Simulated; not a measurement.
# ThPd2Ge2, a composed functional: a self-consistent calculation at fixed positions

Program: an electronic-structure code (development build), plane waves with its own PAW datasets. The cell is strained, with displaced atoms. It was generated, and needn't be a real material.

## Input

Lengths are in Å, energies in eV and positions fractional. Keys for the starting density, mixing and convergence are left out.

```yaml
crystal:
  lattice:
    - [0.018841, 4.428773, 0.020596]
    - [4.39443, 0.018841, -4.5e-05]
    - [2.206689, 2.19958, -5.139108]
  atoms:
    - { symbol: Th, position: [0.997314, 0.02353, 0.982368] }
    - { symbol: Pd, position: [0.708464, 0.237639, 0.531369] }
    - { symbol: Pd, position: [0.253339, 0.745285, 0.484021] }
    - { symbol: Ge, position: [0.361083, 0.381607, 0.26001] }
    - { symbol: Ge, position: [0.59088, 0.631272, 0.765368] }
kpoints:
  mp_grid: { grid: [5, 5, 4], shift: [0.5, 0.5, 0.0] }
magnetization:
  spin_polarized: false
scf:
  occupations: { method: fermi_dirac }
  lower_state_search: "off"
hamiltonian:
  pseudopotentials: { kind: paw }
  xc: { exchange: slater, correlation: pbe }
basis:
  ecutwfc: 420
```

## Result

- Free energy: -34716.5650 eV per cell, -6943.3130 eV per atom (its zero depends on the PAW datasets)
- Energy extrapolated to zero smearing: -34716.5317 eV per cell
- Valence electrons: 76
- k-points at the start of the run: 51
- Spin: not polarised

Electrons near each atom are the smooth valence density's integral over a sphere (radii in Å: Th 1.40, Pd 1.40, Ge 1.40). The spheres may overlap, only waves up to 11 Å⁻¹ are summed, and the values aren't ionic charges.

| Atom | Electrons |
|---|---|
| Th 1 | 8.36 |
| Pd 2 | 17.36 |
| Pd 3 | 17.36 |
| Ge 4 | 13.13 |
| Ge 5 | 13.12 |

Long-wave Fourier components of the smooth valence density, as its integral over the cell times exp(-iG·r), in electrons:

| h k l | d, Å | Re | Im |
|---|---|---|---|
| 0 0 1 | 5.149 | -22.2 | 2.32 |
| 1 0 0 | 4.082 | -14.4 | -2.90 |
| 1 0 1 | 4.055 | -9.18 | -0.31 |
| 0 1 1 | 4.042 | -6.33 | 1.71 |
| 0 1 0 | 4.042 | -9.09 | -0.22 |
| 1 1 1 | 3.133 | -0.10 | -2.50 |
| 1 -1 0 | 3.106 | -0.52 | 2.82 |
| 1 0 -1 | 2.725 | 20.5 | 3.43 |
| 0 1 2 | 2.705 | 9.27 | -1.98 |
| 0 1 -1 | 2.705 | 11.7 | -0.65 |
| 1 0 2 | 2.701 | 19.3 | 0.66 |
| 1 1 0 | 2.684 | 24.4 | 3.36 |
| 1 1 2 | 2.668 | 22.9 | 1.90 |
| 1 -1 -1 | 2.667 | 24.2 | 2.82 |

This state isn't known to be the ground state.
